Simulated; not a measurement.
# N2In4F2, a composed functional: a self-consistent calculation at fixed positions

Program: an electronic-structure code (development build), plane waves with its own PAW datasets. The cell is a known structure type with other elements put in, at an estimated volume, with no exact symmetry. It was generated, and needn't be a real material.

## Input

Lengths are in Å, energies in eV and positions fractional. Keys for the starting density, mixing and convergence are left out.

```yaml
crystal:
  lattice:
    - [0.0074495, 4.68496423, -0.06100815]
    - [4.69037035, 0.0074495, -0.00168636]
    - [2.35093187, 2.41938353, -5.66089913]
  atoms:
    - { symbol: "N", position: [0.511464, 0.47419, 0.011929] }
    - { symbol: "N", position: [0.235815, 0.737307, 0.506597] }
    - { symbol: In, position: [0.147789, 0.168371, 0.682384] }
    - { symbol: In, position: [0.898889, 0.40435, 0.176688] }
    - { symbol: In, position: [0.578672, 0.082869, 0.827888] }
    - { symbol: In, position: [0.824272, 0.825888, 0.342712] }
    - { symbol: F, position: [0.008033, 0.000682, 0.995372] }
    - { symbol: F, position: [0.728432, 0.236546, 0.517988] }
kpoints:
  mp_grid: { grid: [4, 4, 3], shift: [0.0, 0.0, 0.5] }
magnetization:
  spin_polarized: false
scf:
  occupations: { method: fermi_dirac }
  lower_state_search: "off"
hamiltonian:
  pseudopotentials: { kind: paw }
  xc: { exchange: rpbe, correlation: lda }
basis:
  ecutwfc: 420
```

## Result

- Free energy: -25054.5805 eV per cell, -3131.8226 eV per atom (its zero depends on the PAW datasets)
- Energy extrapolated to zero smearing: -25054.5276 eV per cell
- Valence electrons: 76
- k-points at the start of the run: 26
- Spin: not polarised

Electrons near each atom are the smooth valence density's integral over a sphere (radii in Å: N 1.02, In 1.40, F 0.96). The spheres may overlap, only waves up to 11 Å⁻¹ are summed, and the values aren't ionic charges.

| Atom | Electrons |
|---|---|
| N 1 | 4.49 |
| N 2 | 4.49 |
| In 3 | 12.23 |
| In 4 | 11.86 |
| In 5 | 12.28 |
| In 6 | 11.81 |
| F 7 | 7.00 |
| F 8 | 7.03 |

Long-wave Fourier components of the smooth valence density, as its integral over the cell times exp(-iG·r), in electrons:

| h k l | d, Å | Re | Im |
|---|---|---|---|
| 0 0 1 | 5.628 | -0.48 | 1.39 |
| 1 0 1 | 4.365 | 11.8 | -11.0 |
| 0 1 1 | 4.330 | 12.3 | 10.8 |
| 0 1 0 | 4.329 | 11.6 | -12.6 |
| 1 0 0 | 4.285 | 10.8 | 12.9 |
| 1 1 1 | 3.320 | 0.14 | -2.26 |
| 1 -1 0 | 3.309 | -0.16 | -0.77 |
| 1 0 2 | 2.966 | -11.8 | -11.2 |
| 0 1 2 | 2.931 | -13.6 | 15.2 |
| 0 1 -1 | 2.929 | -12.5 | -15.2 |
| 1 0 -1 | 2.892 | -12.8 | 9.85 |
| 1 1 2 | 2.883 | 3.40 | -0.15 |
| 1 -1 1 | 2.875 | 2.59 | -1.57 |
| 1 1 0 | 2.836 | 3.59 | 0.27 |

This state isn't known to be the ground state.
